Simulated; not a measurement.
# GeMg2, PBE: a self-consistent calculation at fixed positions

Program: an electronic-structure code (development build), plane waves with its own PAW datasets. The cell is disordered. It was generated, and needn't be a real material.

## Input

Lengths are in Å, energies in eV and positions fractional. Keys for the starting density, mixing and convergence are left out.

```yaml
crystal:
  lattice:
    - [3.199678, 0.752098, 0.104219]
    - [-0.47151, 4.239488, 0.609465]
    - [-0.238028, -0.466027, 4.822426]
  atoms:
    - { symbol: Ge, position: [0.059068, 0.060549, 0.644614] }
    - { symbol: Mg, position: [0.574542, 0.122803, 0.085331] }
    - { symbol: Mg, position: [0.053342, 0.585816, 0.312588] }
kpoints:
  mp_grid: { grid: [6, 4, 4], shift: [0.5, 0.0, 0.5] }
magnetization:
  spin_polarized: false
scf:
  occupations: { method: fermi_dirac }
  lower_state_search: "off"
hamiltonian:
  pseudopotentials: { kind: paw }
  xc: pbe
basis:
  ecutwfc: 420
```

## Result

- Free energy: -8141.7910 eV per cell, -2713.9303 eV per atom (its zero depends on the PAW datasets)
- Energy extrapolated to zero smearing: -8141.7605 eV per cell
- Valence electrons: 34
- k-points at the start of the run: 48
- Spin: not polarised

Electrons near each atom are the smooth valence density's integral over a sphere (radii in Å: Ge 1.40, Mg 1.40). The spheres may overlap, only waves up to 11 Å⁻¹ are summed, and the values aren't ionic charges.

| Atom | Electrons |
|---|---|
| Ge 1 | 12.79 |
| Mg 2 | 8.99 |
| Mg 3 | 9.00 |

Long-wave Fourier components of the smooth valence density, as its integral over the cell times exp(-iG·r), in electrons:

| h k l | d, Å | Re | Im |
|---|---|---|---|
| 0 0 1 | 4.839 | -3.32 | -2.68 |
| 0 1 0 | 4.269 | 9.43 | -5.72 |
| 0 1 1 | 3.296 | 4.97 | 7.02 |
| 1 0 0 | 3.260 | 9.83 | -2.76 |
| 0 1 -1 | 3.115 | -2.55 | -13.7 |
| 1 1 0 | 2.764 | 0.15 | 5.35 |
| 1 0 -1 | 2.762 | -15.1 | 1.65 |
| 1 0 1 | 2.649 | -10.6 | 9.19 |
| 1 -1 0 | 2.447 | -3.91 | -3.12 |
| 0 0 2 | 2.420 | -3.53 | -9.09 |
| 1 1 -1 | 2.401 | -16.0 | -2.83 |
| 1 1 1 | 2.398 | 8.10 | 16.4 |
| 1 -1 -1 | 2.245 | -5.46 | -15.9 |
| 0 1 2 | 2.158 | -4.60 | -17.8 |

This state isn't known to be the ground state.
